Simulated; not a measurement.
# C2Se4, r2SCAN with spin-orbit coupling: a self-consistent calculation at fixed positions

Program: an electronic-structure code (development build), plane waves with its own PAW datasets. The cell is a known structure type with other elements put in, at an estimated volume. It was generated, and needn't be a real material.

## Input

Lengths are in Å, energies in eV and positions fractional. Keys for the starting density, mixing and convergence are left out.

```yaml
crystal:
  lattice:
    - [3.110231, 2.789121, 0.0]
    - [3.110231, -2.789121, 0.0]
    - [0.0, 0.0, -8.606752]
  atoms:
    - { symbol: C, position: [0.0, 0.0, 0.0] }
    - { symbol: C, position: [0.5, 0.5, 0.5] }
    - { symbol: Se, position: [0.2237, 0.7763, 0.8732] }
    - { symbol: Se, position: [0.2763, 0.7237, 0.3732] }
    - { symbol: Se, position: [0.7763, 0.2237, 0.1268] }
    - { symbol: Se, position: [0.7237, 0.2763, 0.6268] }
kpoints:
  mp_grid: { grid: [4, 4, 2], shift: [0.5, 0.5, 0.5] }
magnetization:
  noncollinear: true
  spin_orbit: true
scf:
  occupations: { method: fermi_dirac }
hamiltonian:
  pseudopotentials: { kind: paw_fr }
  xc: r2scan
total_charge: -2
basis:
  ecutwfc: 500
```

## Result

- Free energy: -22385.5001 eV per cell, -3730.9167 eV per atom (its zero depends on the PAW datasets)
- Energy extrapolated to zero smearing: -22385.4127 eV per cell
- Valence electrons: 74
- k-points at the start of the run: 6
- Spin: spinor wavefunctions, with every site's spin moment under 0.01 μB

Electrons near each atom are the smooth valence density's integral over a sphere (radii in Å: C 1.06, Se 1.40). The spheres may overlap, only waves up to 11 Å⁻¹ are summed, and the values aren't ionic charges.

| Atom | Electrons |
|---|---|
| C 1 | 4.37 |
| C 2 | 4.37 |
| Se 3 | 15.62 |
| Se 4 | 15.62 |
| Se 5 | 15.62 |
| Se 6 | 15.62 |

Long-wave Fourier components of the smooth valence density, as its integral over the cell times exp(-iG·r), in electrons:

| h k l | d, Å | Re | Im |
|---|---|---|---|
| 0 0 2 | 4.303 | 5.00 | 0.00 |
| 0 1 1 | 3.740 | 11.2 | 0.00 |
| 0 1 -1 | 3.740 | 11.2 | 0.00 |
| 1 0 1 | 3.740 | 11.2 | 0.00 |
| 1 0 -1 | 3.740 | 11.2 | 0.00 |
| 1 1 0 | 3.110 | 49.1 | 0.00 |
| 0 1 2 | 2.988 | -42.8 | 0.00 |
| 0 1 -2 | 2.988 | 42.8 | 0.00 |
| 1 0 2 | 2.988 | 42.8 | 0.00 |
| 1 0 -2 | 2.988 | -42.8 | 0.00 |
| 1 -1 0 | 2.789 | -35.0 | 0.00 |
| 1 -1 1 | 2.653 | 9.44 | 0.00 |
| 1 -1 -1 | 2.653 | -9.44 | 0.00 |
| 1 1 2 | 2.521 | 2.97 | 0.00 |

A later search on this cell and these settings reached a lower state, so the state above isn't the ground state.
